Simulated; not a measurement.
# Pr2Ni4Si4, PBE: a self-consistent calculation at fixed positions

Program: an electronic-structure code (development build), plane waves with its own PAW datasets. The cell is disordered. It was generated, and needn't be a real material.

## Input

Lengths are in Å, energies in eV and positions fractional. Keys for the starting density, mixing and convergence are left out.

```yaml
crystal:
  lattice:
    - [5.883234, 1.521041, -0.116687]
    - [-1.007437, 5.573084, 0.777866]
    - [-0.627619, -0.089337, 5.274168]
  atoms:
    - { symbol: Pr, position: [0.672975, 0.268815, 0.665271] }
    - { symbol: Pr, position: [0.165679, 0.516103, 0.744034] }
    - { symbol: Ni, position: [0.294839, 0.003748, 0.808018] }
    - { symbol: Ni, position: [0.165371, 0.293076, 0.277323] }
    - { symbol: Ni, position: [0.870117, 0.647026, 0.249727] }
    - { symbol: Ni, position: [0.521074, 0.14348, 0.161782] }
    - { symbol: Si, position: [0.994107, 0.973714, 0.482593] }
    - { symbol: Si, position: [0.447901, 0.684413, 0.136393] }
    - { symbol: Si, position: [0.481365, 0.829702, 0.513789] }
    - { symbol: Si, position: [0.000482, 0.998659, 0.052753] }
kpoints:
  mp_grid: { grid: [3, 3, 4], shift: [0.5, 0.5, 0.0] }
magnetization:
  spin_polarized: false
scf:
  occupations: { method: fermi_dirac }
  lower_state_search: "off"
hamiltonian:
  pseudopotentials: { kind: paw }
  xc: pbe
basis:
  ecutwfc: 420
```

## Result

- Free energy: -39770.8787 eV per cell, -3977.0879 eV per atom (its zero depends on the PAW datasets)
- Energy extrapolated to zero smearing: -39770.4304 eV per cell
- Valence electrons: 114
- k-points at the start of the run: 19
- Spin: not polarised

Electrons near each atom are the smooth valence density's integral over a sphere (radii in Å: Pr 1.40, Ni 1.38, Si 1.40). The spheres may overlap, only waves up to 11 Å⁻¹ are summed, and the values aren't ionic charges.

| Atom | Electrons |
|---|---|
| Pr 1 | 10.52 |
| Pr 2 | 10.54 |
| Ni 3 | 17.98 |
| Ni 4 | 17.63 |
| Ni 5 | 17.53 |
| Ni 6 | 17.53 |
| Si 7 | 3.58 |
| Si 8 | 3.36 |
| Si 9 | 3.44 |
| Si 10 | 3.51 |

Long-wave Fourier components of the smooth valence density, as its integral over the cell times exp(-iG·r), in electrons:

| h k l | d, Å | Re | Im |
|---|---|---|---|
| 1 0 0 | 5.995 | -0.70 | -17.0 |
| 0 1 0 | 5.637 | 7.20 | -19.4 |
| 0 0 1 | 5.201 | 5.40 | -16.2 |
| 1 1 0 | 4.309 | -33.9 | 3.63 |
| 1 0 -1 | 4.256 | -22.7 | 2.45 |
| 0 1 1 | 4.148 | 5.43 | 9.90 |
| 1 -1 0 | 3.930 | -9.69 | -24.1 |
| 1 0 1 | 3.667 | 5.13 | -13.0 |
| 0 1 -1 | 3.564 | 15.5 | -12.0 |
| 1 -1 -1 | 3.496 | -3.90 | 6.17 |
| 1 1 1 | 3.331 | 7.69 | 32.3 |
| 1 1 -1 | 3.305 | -17.4 | -29.9 |
| 2 0 0 | 2.997 | -7.71 | -3.01 |
| 1 -1 1 | 2.868 | -5.56 | -23.4 |

This state isn't known to be the ground state.
